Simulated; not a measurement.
# Pd2NdSi2, PBE: a self-consistent calculation at fixed positions

Program: an electronic-structure code (development build), plane waves with its own PAW datasets. The cell is disordered. It was generated, and needn't be a real material.

## Input

Lengths are in Å, energies in eV and positions fractional. Keys for the starting density, mixing and convergence are left out.

```yaml
crystal:
  lattice:
    - [4.57646, -0.330909, 0.062414]
    - [1.021626, 4.663033, -0.172447]
    - [-0.070351, 1.021475, 4.549873]
  atoms:
    - { symbol: Pd, position: [0.070992, 0.771935, 0.823883] }
    - { symbol: Pd, position: [0.108567, 0.47338, 0.368787] }
    - { symbol: Nd, position: [0.633719, 0.347756, 0.805462] }
    - { symbol: Si, position: [0.471881, 0.031808, 0.36352] }
    - { symbol: Si, position: [0.974533, 0.003102, 0.299537] }
kpoints:
  mp_grid: { grid: [4, 4, 4], shift: [0.0, 0.0, 0.5] }
magnetization:
  spin_polarized: false
scf:
  occupations: { method: fermi_dirac }
  lower_state_search: "off"
hamiltonian:
  pseudopotentials: { kind: paw }
  xc: pbe
basis:
  ecutwfc: 420
```

## Result

- Free energy: -22548.4044 eV per cell, -4509.6809 eV per atom (its zero depends on the PAW datasets)
- Energy extrapolated to zero smearing: -22548.0910 eV per cell
- Valence electrons: 58
- k-points at the start of the run: 32
- Spin: not polarised

Electrons near each atom are the smooth valence density's integral over a sphere (radii in Å: Pd 1.40, Nd 1.40, Si 1.40). The spheres may overlap, only waves up to 11 Å⁻¹ are summed, and the values aren't ionic charges.

| Atom | Electrons |
|---|---|
| Pd 1 | 17.32 |
| Pd 2 | 17.44 |
| Nd 3 | 11.56 |
| Si 4 | 3.48 |
| Si 5 | 3.72 |

Long-wave Fourier components of the smooth valence density, as its integral over the cell times exp(-iG·r), in electrons:

| h k l | d, Å | Re | Im |
|---|---|---|---|
| 0 1 0 | 4.651 | -13.5 | 3.70 |
| 0 0 1 | 4.587 | -2.33 | 7.51 |
| 1 0 0 | 4.538 | 18.3 | -8.46 |
| 0 1 1 | 3.606 | -0.94 | 9.43 |
| 1 1 0 | 3.518 | 3.53 | 18.5 |
| 1 0 -1 | 3.299 | 3.30 | 6.73 |
| 1 0 1 | 3.158 | -8.36 | 3.06 |
| 1 -1 0 | 3.032 | -12.8 | -8.99 |
| 0 1 -1 | 3.007 | 13.3 | 0.32 |
| 1 1 1 | 2.940 | 7.14 | 19.3 |
| 1 -1 -1 | 2.719 | -17.1 | -12.6 |
| 1 1 -1 | 2.663 | 15.5 | -16.3 |
| 1 -1 1 | 2.374 | 19.8 | -9.17 |
| 0 2 0 | 2.325 | -1.11 | 9.43 |

This state isn't known to be the ground state.
